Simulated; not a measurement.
# DyO6C3H3, BLYP: a self-consistent calculation at fixed positions

Program: an electronic-structure code (development build), plane waves with its own PAW datasets. The cell is strained, with displaced atoms. It was generated, and needn't be a real material.

## Input

Lengths are in Å, energies in eV and positions fractional. Keys for the starting density, mixing and convergence are left out.

```yaml
crystal:
  lattice:
    - [5.140063, 2.897232, 1.591165]
    - [-5.207614, 3.169513, 1.237825]
    - [0.202027, -6.0408, 1.355435]
  atoms:
    - { symbol: Dy, position: [0.058228, 0.063088, 0.066199] }
    - { symbol: O, position: [0.178198, 0.172181, 0.771606] }
    - { symbol: O, position: [0.785693, 0.1836, 0.200349] }
    - { symbol: O, position: [0.178981, 0.777091, 0.172122] }
    - { symbol: O, position: [0.483574, 0.483691, 0.739183] }
    - { symbol: O, position: [0.729123, 0.492014, 0.490251] }
    - { symbol: O, position: [0.480637, 0.7195, 0.483666] }
    - { symbol: C, position: [0.454824, 0.439653, 0.901135] }
    - { symbol: C, position: [0.914914, 0.446736, 0.450156] }
    - { symbol: C, position: [0.466241, 0.92396, 0.455556] }
    - { symbol: H, position: [0.687151, 0.685496, 0.212059] }
    - { symbol: H, position: [0.217789, 0.692778, 0.681508] }
    - { symbol: H, position: [0.692779, 0.21183, 0.694543] }
kpoints:
  mp_grid: { grid: [5, 5, 5], shift: [0.0, 0.5, 0.0] }
magnetization:
  spin_polarized: false
scf:
  occupations: { method: fermi_dirac }
  lower_state_search: "off"
hamiltonian:
  pseudopotentials: { kind: paw }
  xc: blyp
basis:
  ecutwfc: 420
```

## Result

- Free energy: -14844.0840 eV per cell, -1141.8526 eV per atom (its zero depends on the PAW datasets)
- Energy extrapolated to zero smearing: -14843.8819 eV per cell
- Valence electrons: 71
- k-points at the start of the run: 63
- Spin: not polarised

Electrons near each atom are the smooth valence density's integral over a sphere (radii in Å: Dy 1.40, O 0.95, C 1.06, H 0.66). The spheres may overlap, only waves up to 11 Å⁻¹ are summed, and the values aren't ionic charges.

| Atom | Electrons |
|---|---|
| Dy 1 | 17.65 |
| O 2 | 5.91 |
| O 3 | 6.19 |
| O 4 | 5.80 |
| O 5 | 6.05 |
| O 6 | 5.85 |
| O 7 | 5.77 |
| C 8 | 5.61 |
| C 9 | 5.77 |
| C 10 | 4.76 |
| H 11 | 0.79 |
| H 12 | 0.79 |
| H 13 | 0.88 |

Long-wave Fourier components of the smooth valence density, as its integral over the cell times exp(-iG·r), in electrons:

| h k l | d, Å | Re | Im |
|---|---|---|---|
| 0 1 -1 | 5.339 | 15.2 | 1.08 |
| 1 -1 0 | 5.160 | 15.6 | 0.28 |
| 1 0 -1 | 5.098 | 14.5 | 0.58 |
| 1 0 0 | 3.869 | 5.20 | -4.81 |
| 0 0 1 | 3.772 | 4.16 | -5.18 |
| 0 1 0 | 3.730 | 4.57 | -5.34 |
| 1 -1 1 | 3.172 | 16.2 | 10.9 |
| 1 1 -1 | 3.095 | 15.3 | 11.3 |
| 1 -2 1 | 3.060 | -0.09 | 0.80 |
| 1 1 -2 | 3.021 | -0.11 | -0.74 |
| 1 -1 -1 | 2.932 | 13.5 | -10.9 |
| 2 -1 -1 | 2.924 | -0.40 | 2.21 |
| 2 -1 0 | 2.703 | 4.61 | -13.0 |
| 0 1 -2 | 2.683 | 3.52 | 15.7 |

This state isn't known to be the ground state.
